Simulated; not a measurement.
# Fe4Sb7P, PBE: a self-consistent calculation at fixed positions

Program: an electronic-structure code (development build), plane waves with its own PAW datasets. The cell is a crystal's, with a point defect. It was generated, and needn't be a real material.

## Input

Lengths are in Å, energies in eV and positions fractional. Keys for the starting density, mixing and convergence are left out.

```yaml
crystal:
  lattice:
    - [5.600837, -0.000222, -0.001028]
    - [-0.000812, 6.278465, 3.070011]
    - [-0.001126, -0.000253, 6.140538]
  atoms:
    - { symbol: Fe, position: [0.00471, 0.004244, 0.997703] }
    - { symbol: Fe, position: [0.995255, 0.999968, 0.51515] }
    - { symbol: Fe, position: [0.487918, 0.509087, 0.981031] }
    - { symbol: Fe, position: [0.493164, 0.493601, 0.512] }
    - { symbol: Sb, position: [0.177637, 0.36457, 0.327483] }
    - { symbol: Sb, position: [0.184818, 0.36394, 0.822642] }
    - { symbol: Sb, position: [0.814594, 0.653482, 0.172191] }
    - { symbol: Sb, position: [0.805285, 0.640317, 0.68057] }
    - { symbol: Sb, position: [0.326169, 0.862978, 0.326904] }
    - { symbol: Sb, position: [0.319626, 0.871523, 0.8162] }
    - { symbol: P, position: [0.692727, 0.139542, 0.188191] }
    - { symbol: Sb, position: [0.698497, 0.136945, 0.683194] }
kpoints:
  mp_grid: { grid: [3, 3, 3], shift: [0.5, 0.0, 0.0] }
magnetization:
  spin_polarized: false
scf:
  occupations: { method: methfessel_paxton, width: 0.0269 }
  lower_state_search: "off"
hamiltonian:
  pseudopotentials: { kind: paw }
  xc: pbe
total_charge: -2
basis:
  ecutwfc: 420
```

## Result

- Free energy: -64037.4711 eV per cell, -5336.4559 eV per atom (its zero depends on the PAW datasets)
- Energy extrapolated to zero smearing: -64037.4709 eV per cell
- Valence electrons: 176
- k-points at the start of the run: 14
- Spin: not polarised

Electrons near each atom are the smooth valence density's integral over a sphere (radii in Å: Fe 1.40, Sb 1.40, P 1.39). The spheres may overlap, only waves up to 11 Å⁻¹ are summed, and the values aren't ionic charges.

| Atom | Electrons |
|---|---|
| Fe 1 | 16.35 |
| Fe 2 | 16.36 |
| Fe 3 | 16.28 |
| Fe 4 | 16.39 |
| Sb 5 | 13.46 |
| Sb 6 | 13.54 |
| Sb 7 | 13.44 |
| Sb 8 | 13.51 |
| Sb 9 | 13.37 |
| Sb 10 | 13.53 |
| P 11 | 4.50 |
| Sb 12 | 13.51 |

Long-wave Fourier components of the smooth valence density, as its integral over the cell times exp(-iG·r), in electrons:

| h k l | d, Å | Re | Im |
|---|---|---|---|
| 0 1 0 | 6.279 | -4.28 | 7.32 |
| 1 0 0 | 5.601 | 3.38 | -8.30 |
| 0 0 1 | 5.516 | -4.19 | 13.2 |
| 0 1 1 | 5.516 | 4.25 | 7.76 |
| 1 -1 0 | 4.180 | 39.7 | 2.53 |
| 1 1 0 | 4.179 | 26.3 | -7.16 |
| 1 -1 -1 | 3.931 | 5.88 | 1.29 |
| 1 0 -1 | 3.931 | 8.19 | 0.52 |
| 1 0 1 | 3.930 | -4.67 | -7.22 |
| 1 1 1 | 3.929 | -7.36 | 4.22 |
| 0 1 -1 | 3.459 | -7.61 | 0.22 |
| 0 2 1 | 3.458 | 7.11 | 3.96 |
| 0 2 0 | 3.139 | 36.2 | 6.83 |
| 0 1 2 | 3.070 | 7.28 | -3.08 |

This state isn't known to be the ground state.
